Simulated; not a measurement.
# O3PbTi, HSE06: a self-consistent calculation at fixed positions

Program: an electronic-structure code (development build), plane waves with its own PAW datasets. The cell is strained, with displaced atoms. It was generated, and needn't be a real material.

## Input

Lengths are in Å, energies in eV and positions fractional. Keys for the starting density, mixing and convergence are left out.

```yaml
crystal:
  lattice:
    - [4.10694998, -0.04683399, 0.01120211]
    - [-0.04683399, 3.94354046, -0.03291022]
    - [0.01186467, -0.03485673, 4.19247776]
  atoms:
    - { symbol: O, position: [0.50856013, 0.007944, 0.5965068] }
    - { symbol: O, position: [0.99324342, 0.51047404, 0.65988816] }
    - { symbol: O, position: [0.52669066, 0.50758666, 0.13730932] }
    - { symbol: Pb, position: [0.96011289, 0.03024071, 0.98654859] }
    - { symbol: Ti, position: [0.51233103, 0.48195156, 0.51748599], spin: 1.0 }
kpoints:
  mp_grid: { grid: [3, 3, 3], shift: [0, 0, 0] }
magnetization:
  spin_polarized: true
scf:
  occupations: { method: fermi_dirac }
hamiltonian:
  pseudopotentials: { kind: paw }
  xc: hse06
basis:
  ecutwfc: 420
```

## Result

The hybrid ran on the mesh above. Its free energy and density were then corrected to a 5×5×4 mesh, by adding the change that a PBE run showed between the two meshes.

- Free energy: -16114.2648 eV per cell, -3222.8530 eV per atom (its zero depends on the PAW datasets)
- Valence electrons: 44
- k-points at the start of the run: 14
- Spin: collinear, with every site's spin moment under 0.01 μB

Electrons near each atom are the smooth valence density's integral over a sphere (radii in Å: O 0.95, Pb 1.40, Ti 1.40). The spheres may overlap, only waves up to 11 Å⁻¹ are summed, and the values aren't ionic charges.

| Atom | Electrons |
|---|---|
| O 1 | 5.73 |
| O 2 | 5.69 |
| O 3 | 5.86 |
| Pb 4 | 11.83 |
| Ti 5 | 12.31 |

Long-wave Fourier components of the smooth valence density, as the integral over the cell of the density times exp(-iG·r), in electrons:

| h k l | d, Å | Re | Im |
|---|---|---|---|
| 0 0 1 | 4.192 | -2.85 | 5.19 |
| 1 0 0 | 4.106 | -4.49 | 4.43 |
| 0 1 0 | 3.942 | -4.40 | -2.40 |
| 1 0 1 | 2.941 | 12.5 | 5.80 |
| 1 0 -1 | 2.926 | 12.3 | -2.96 |
| 0 1 -1 | 2.896 | 9.50 | -2.35 |
| 1 -1 0 | 2.877 | 8.78 | 0.69 |
| 0 1 1 | 2.848 | 9.85 | 1.54 |
| 1 1 0 | 2.811 | 9.29 | 0.29 |
| 1 -1 1 | 2.390 | 6.93 | -3.73 |
| 1 -1 -1 | 2.355 | 6.92 | 10.5 |
| 1 1 -1 | 2.344 | 8.13 | 6.20 |
| 1 1 1 | 2.326 | 6.15 | -7.64 |
| 0 0 2 | 2.096 | 8.71 | -9.53 |

This state isn't known to be the ground state. A hybrid can settle in a wrong state on a partly filled d or f shell, so these values are doubtful.
